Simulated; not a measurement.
# TeK2Br6, PBE: a self-consistent calculation at fixed positions

Program: an electronic-structure code (development build), plane waves with its own PAW datasets. The cell is a known structure type with other elements put in, at an estimated volume. It was generated, and needn't be a real material.

## Input

Lengths are in Å, energies in eV and positions fractional. Keys for the starting density, mixing and convergence are left out.

```yaml
crystal:
  lattice:
    - [0.0, 7.4918, 0.0]
    - [7.4918, 0.0, 0.0]
    - [3.7459, 3.7459, -5.297549]
  atoms:
    - { symbol: Te, position: [0.0, 0.0, 0.0] }
    - { symbol: K, position: [0.25, 0.75, 0.5] }
    - { symbol: K, position: [0.75, 0.25, 0.5] }
    - { symbol: Br, position: [0.25, 0.25, 0.5] }
    - { symbol: Br, position: [0.75, 0.75, 0.5] }
    - { symbol: Br, position: [0.251, 0.251, 0.0] }
    - { symbol: Br, position: [0.251, 0.749, 0.0] }
    - { symbol: Br, position: [0.749, 0.749, 0.0] }
    - { symbol: Br, position: [0.749, 0.251, 0.0] }
kpoints:
  mp_grid: { grid: [3, 3, 4], shift: [0.5, 0.5, 0.0] }
magnetization:
  spin_polarized: false
scf:
  occupations: { method: fermi_dirac }
  lower_state_search: "off"
hamiltonian:
  pseudopotentials: { kind: paw }
  xc: pbe
basis:
  ecutwfc: 420
```

## Result

- Free energy: -26763.5868 eV per cell, -2973.7319 eV per atom (its zero depends on the PAW datasets)
- Energy extrapolated to zero smearing: -26763.5868 eV per cell
- Valence electrons: 76
- k-points at the start of the run: 14
- Spin: not polarised

Electrons near each atom are the smooth valence density's integral over a sphere (radii in Å: Te 1.40, K 1.40, Br 1.40). The spheres may overlap, only waves up to 11 Å⁻¹ are summed, and the values aren't ionic charges.

| Atom | Electrons |
|---|---|
| Te 1 | 13.93 |
| K 2 | 7.77 |
| K 3 | 7.77 |
| Br 4 | 6.08 |
| Br 5 | 6.08 |
| Br 6 | 6.07 |
| Br 7 | 6.07 |
| Br 8 | 6.07 |
| Br 9 | 6.07 |

Long-wave Fourier components of the smooth valence density, as its integral over the cell times exp(-iG·r), in electrons:

| h k l | d, Å | Re | Im |
|---|---|---|---|
| 0 1 0 | 6.117 | 13.4 | 0.00 |
| 0 1 1 | 6.117 | 13.4 | 0.00 |
| 1 0 0 | 6.117 | 13.4 | 0.00 |
| 1 0 1 | 6.117 | 13.4 | 0.00 |
| 0 0 1 | 5.298 | 9.33 | 0.00 |
| 1 1 1 | 5.298 | 9.33 | 0.00 |
| 1 -1 0 | 5.298 | 9.33 | 0.00 |
| 1 1 0 | 3.746 | 14.6 | 0.00 |
| 1 1 2 | 3.746 | 14.6 | 0.00 |
| 1 -1 1 | 3.746 | 14.6 | 0.00 |
| 1 -1 -1 | 3.746 | 14.6 | 0.00 |
| 0 2 1 | 3.746 | 14.6 | 0.00 |
| 2 0 1 | 3.746 | 14.6 | 0.00 |
| 0 1 2 | 3.195 | 9.63 | 0.00 |

This state isn't known to be the ground state.
